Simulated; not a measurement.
# TiAs, PBEsol +U: a self-consistent calculation at fixed positions

Program: an electronic-structure code (development build), plane waves with its own PAW datasets. The cell is a known structure type with other elements put in, at an estimated volume. It was generated, and needn't be a real material.

## Input

Lengths are in Å, energies in eV and positions fractional. Keys for the starting density, mixing and convergence are left out.

```yaml
crystal:
  lattice:
    - [0.0, 2.66251678, 2.66251678]
    - [2.66251678, 0.0, 2.66251678]
    - [2.66251678, 2.66251678, 0.0]
  atoms:
    - { symbol: Ti, position: [0.0, 0.0, 0.0], spin: 1.0 }
    - { symbol: As, position: [0.5, 0.5, 0.5] }
kpoints:
  mp_grid: { grid: [6, 6, 6], shift: [0.0, 0.0, 0.0] }
magnetization:
  spin_polarized: true
scf:
  occupations: { method: fermi_dirac }
hamiltonian:
  pseudopotentials: { kind: paw }
  xc: pbesol
  hubbard:
    projectors: all-electron-ortho-atomic
    sites: [{ species: Ti, l: d, u_eff: 1.56 }]
basis:
  ecutwfc: 420
```

## Result

- Free energy: -7286.9659 eV per cell, -3643.4830 eV per atom (its zero depends on the PAW datasets)
- Energy extrapolated to zero smearing: -7286.9354 eV per cell
- Valence electrons: 27
- k-points at the start of the run: 16
- Spin: collinear
- Total spin moment of the cell: about 0.3 μB

Electrons near each atom are the smooth valence density's integral over a sphere (radii in Å: Ti 1.40, As 1.40). The spheres may overlap, only waves up to 11 Å⁻¹ are summed, and the values aren't ionic charges. The spin moments are the program's own, from other spheres that don't overlap.

| Atom | Electrons | Spin moment, μB |
|---|---|---|
| Ti 1 | 10.76 | 0.27 |
| As 2 | 14.29 | -0.02 |

Eigenvalues of the Hubbard occupation matrices (spin up; spin down):

- Ti 1 3d: 0.30 0.30 0.30 0.35 0.35; 0.21 0.21 0.21 0.31 0.31

Long-wave Fourier components of the smooth valence density, as the integral over the cell of the density times exp(-iG·r), in electrons:

| h k l | d, Å | Re | Im |
|---|---|---|---|
| 0 0 1 | 3.074 | -2.89 | 0.00 |
| 0 1 0 | 3.074 | -2.89 | 0.00 |
| 1 0 0 | 3.074 | -2.89 | 0.00 |
| 1 1 1 | 3.074 | -2.89 | 0.00 |
| 0 1 1 | 2.663 | 15.7 | 0.00 |
| 1 0 1 | 2.663 | 15.7 | 0.00 |
| 1 1 0 | 2.663 | 15.7 | 0.00 |
| 0 1 -1 | 1.883 | 11.1 | 0.00 |
| 1 0 -1 | 1.883 | 11.1 | 0.00 |
| 1 1 2 | 1.883 | 11.1 | 0.00 |
| 1 2 1 | 1.883 | 11.1 | 0.00 |
| 1 -1 0 | 1.883 | 11.1 | 0.00 |
| 2 1 1 | 1.883 | 11.1 | 0.00 |
| 0 1 2 | 1.606 | -2.06 | 0.00 |

This state isn't known to be the ground state.
